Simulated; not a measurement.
# Pb2Ta2O8, r2SCAN: a self-consistent calculation at fixed positions

Program: an electronic-structure code (development build), plane waves with its own PAW datasets. The cell is a known structure type with other elements put in, at an estimated volume. It was generated, and needn't be a real material.

## Input

Lengths are in Å, energies in eV and positions fractional. Keys for the starting density, mixing and convergence are left out.

```yaml
crystal:
  lattice:
    - [3.888477, 0.0, 0.0]
    - [1.944239, -7.461978, 0.0]
    - [0.0, 0.0, -5.583033]
  atoms:
    - { symbol: Pb, position: [0.3183, 0.3634, 0.75] }
    - { symbol: Pb, position: [0.6817, 0.6366, 0.25] }
    - { symbol: Ta, position: [0.0819, 0.8362, 0.75] }
    - { symbol: Ta, position: [0.9181, 0.1638, 0.25] }
    - { symbol: O, position: [0.0, 0.0, 0.0] }
    - { symbol: O, position: [0.0, 0.0, 0.5] }
    - { symbol: O, position: [0.6105, 0.779, 0.75] }
    - { symbol: O, position: [0.3895, 0.221, 0.25] }
    - { symbol: O, position: [0.1763, 0.6474, 0.513] }
    - { symbol: O, position: [0.8237, 0.3526, 0.013] }
    - { symbol: O, position: [0.8237, 0.3526, 0.487] }
    - { symbol: O, position: [0.1763, 0.6474, 0.987] }
kpoints:
  mp_grid: { grid: [5, 3, 3], shift: [0.0, 0.5, 0.5] }
magnetization:
  spin_polarized: false
scf:
  occupations: { method: fermi_dirac, width: 0.0468 }
  lower_state_search: "off"
hamiltonian:
  pseudopotentials: { kind: paw }
  xc: r2scan
basis:
  ecutwfc: 500
```

## Result

- Free energy: -48283.0119 eV per cell, -4023.5843 eV per atom (its zero depends on the PAW datasets)
- Energy extrapolated to zero smearing: -48283.0014 eV per cell
- Valence electrons: 102
- k-points at the start of the run: 16
- Spin: not polarised

Electrons near each atom are the smooth valence density's integral over a sphere (radii in Å: Pb 1.40, Ta 1.40, O 0.95). The spheres may overlap, only waves up to 11 Å⁻¹ are summed, and the values aren't ionic charges.

| Atom | Electrons |
|---|---|
| Pb 1 | 11.76 |
| Pb 2 | 11.76 |
| Ta 3 | 12.43 |
| Ta 4 | 12.43 |
| O 5 | 5.95 |
| O 6 | 5.95 |
| O 7 | 5.79 |
| O 8 | 5.79 |
| O 9 | 5.72 |
| O 10 | 5.72 |
| O 11 | 5.72 |
| O 12 | 5.72 |

Long-wave Fourier components of the smooth valence density, as its integral over the cell times exp(-iG·r), in electrons:

| h k l | d, Å | Re | Im |
|---|---|---|---|
| 0 1 0 | 7.462 | -4.71 | 0.00 |
| 0 1 1 | 4.470 | -12.1 | 0.00 |
| 0 1 -1 | 4.470 | 12.1 | 0.00 |
| 1 0 0 | 3.763 | 17.8 | 0.00 |
| 1 1 0 | 3.763 | 17.8 | 0.00 |
| 0 2 0 | 3.731 | -15.0 | 0.00 |
| 1 0 1 | 3.120 | 16.0 | 0.00 |
| 1 0 -1 | 3.120 | -16.0 | 0.00 |
| 1 1 1 | 3.120 | -16.0 | 0.00 |
| 1 1 -1 | 3.120 | 16.0 | 0.00 |
| 0 2 1 | 3.102 | -28.9 | 0.00 |
| 0 2 -1 | 3.102 | 28.9 | 0.00 |
| 1 2 0 | 3.064 | 10.6 | 0.00 |
| 1 -1 0 | 3.064 | 10.6 | 0.00 |

This state isn't known to be the ground state.
